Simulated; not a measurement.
# O8Cr4Sr4, PBE +U: a self-consistent calculation at fixed positions

Program: an electronic-structure code (development build), plane waves with its own PAW datasets. The cell is a known structure type with other elements put in, at an estimated volume. It was generated, and needn't be a real material.

## Input

Lengths are in Å, energies in eV and positions fractional. Keys for the starting density, mixing and convergence are left out.

```yaml
crystal:
  lattice:
    - [3.61234332, 0.0, -3.92786666]
    - [1.80617115, -8.25165562, 0.0]
    - [3.61234332, 0.0, 3.92786666]
  atoms:
    - { symbol: O, position: [0.346, 0.116, 0.596] }
    - { symbol: O, position: [0.846, 0.116, 0.096] }
    - { symbol: O, position: [0.154, 0.884, 0.904] }
    - { symbol: O, position: [0.654, 0.884, 0.404] }
    - { symbol: O, position: [0.4655, 0.638, 0.7155] }
    - { symbol: O, position: [0.9655, 0.638, 0.2155] }
    - { symbol: O, position: [0.0345, 0.362, 0.7845] }
    - { symbol: O, position: [0.5345, 0.362, 0.2845] }
    - { symbol: Cr, position: [0.406, 0.876, 0.656], spin: 3.0 }
    - { symbol: Cr, position: [0.906, 0.876, 0.156], spin: -3.0 }
    - { symbol: Cr, position: [0.094, 0.124, 0.844], spin: 3.0 }
    - { symbol: Cr, position: [0.594, 0.124, 0.344], spin: -3.0 }
    - { symbol: Sr, position: [0.035, 0.36, 0.285] }
    - { symbol: Sr, position: [0.535, 0.36, 0.785] }
    - { symbol: Sr, position: [0.465, 0.64, 0.215] }
    - { symbol: Sr, position: [0.965, 0.64, 0.715] }
kpoints:
  mp_grid: { grid: [4, 2, 4], shift: [0.0, 0.0, 0.0] }
magnetization:
  spin_polarized: true
scf:
  occupations: { method: fermi_dirac }
hamiltonian:
  pseudopotentials: { kind: paw }
  xc: pbe
  hubbard:
    projectors: all-electron-ortho-atomic
    sites: [{ species: Cr, l: d, u_eff: 1.65 }]
basis:
  ecutwfc: 420
```

## Result

- Free energy: -32237.7503 eV per cell, -2014.8594 eV per atom (its zero depends on the PAW datasets)
- Energy extrapolated to zero smearing: -32237.7499 eV per cell
- Valence electrons: 144
- k-points at the start of the run: 20
- Spin: collinear
- Total spin moment of the cell: about 0.0 μB

Electrons near each atom are the smooth valence density's integral over a sphere (radii in Å: O 0.95, Cr 1.40, Sr 1.40). The spheres may overlap, only waves up to 11 Å⁻¹ are summed, and the values aren't ionic charges. The spin moments are the program's own, from other spheres that don't overlap.

| Atom | Electrons | Spin moment, μB |
|---|---|---|
| O 1 | 5.75 | 0.00 |
| O 2 | 5.75 | 0.00 |
| O 3 | 5.75 | 0.00 |
| O 4 | 5.75 | 0.00 |
| O 5 | 5.70 | -0.01 |
| O 6 | 5.70 | 0.01 |
| O 7 | 5.70 | -0.01 |
| O 8 | 5.70 | 0.01 |
| Cr 9 | 13.83 | 2.77 |
| Cr 10 | 13.83 | -2.77 |
| Cr 11 | 13.83 | 2.77 |
| Cr 12 | 13.83 | -2.77 |
| Sr 13 | 8.18 | 0.00 |
| Sr 14 | 8.18 | 0.00 |
| Sr 15 | 8.18 | 0.00 |
| Sr 16 | 8.18 | 0.00 |

Long-wave Fourier components of the smooth valence density, as its integral over the cell times exp(-iG·r), in electrons:

| h k l | d, Å | Re | Im |
|---|---|---|---|
| 0 1 0 | 8.252 | 17.2 | 0.00 |
| 0 2 0 | 4.126 | -5.34 | 0.00 |
| 1 1 -1 | 3.547 | -13.7 | 0.00 |
| 1 -1 -1 | 3.547 | 13.7 | 0.00 |
| 1 0 1 | 3.529 | 55.3 | 0.00 |
| 1 1 1 | 3.529 | 55.3 | 0.00 |
| 1 -1 1 | 3.019 | 23.5 | 0.00 |
| 1 2 1 | 3.019 | 23.5 | 0.00 |
| 1 2 -1 | 2.845 | -18.5 | 0.00 |
| 1 -2 -1 | 2.845 | 18.5 | 0.00 |
| 0 3 0 | 2.751 | -4.99 | 0.00 |
| 0 0 2 | 2.625 | -36.5 | 0.00 |
| 2 0 0 | 2.625 | 36.5 | 0.00 |
| 0 1 2 | 2.625 | 36.5 | 0.00 |

This state isn't known to be the ground state.
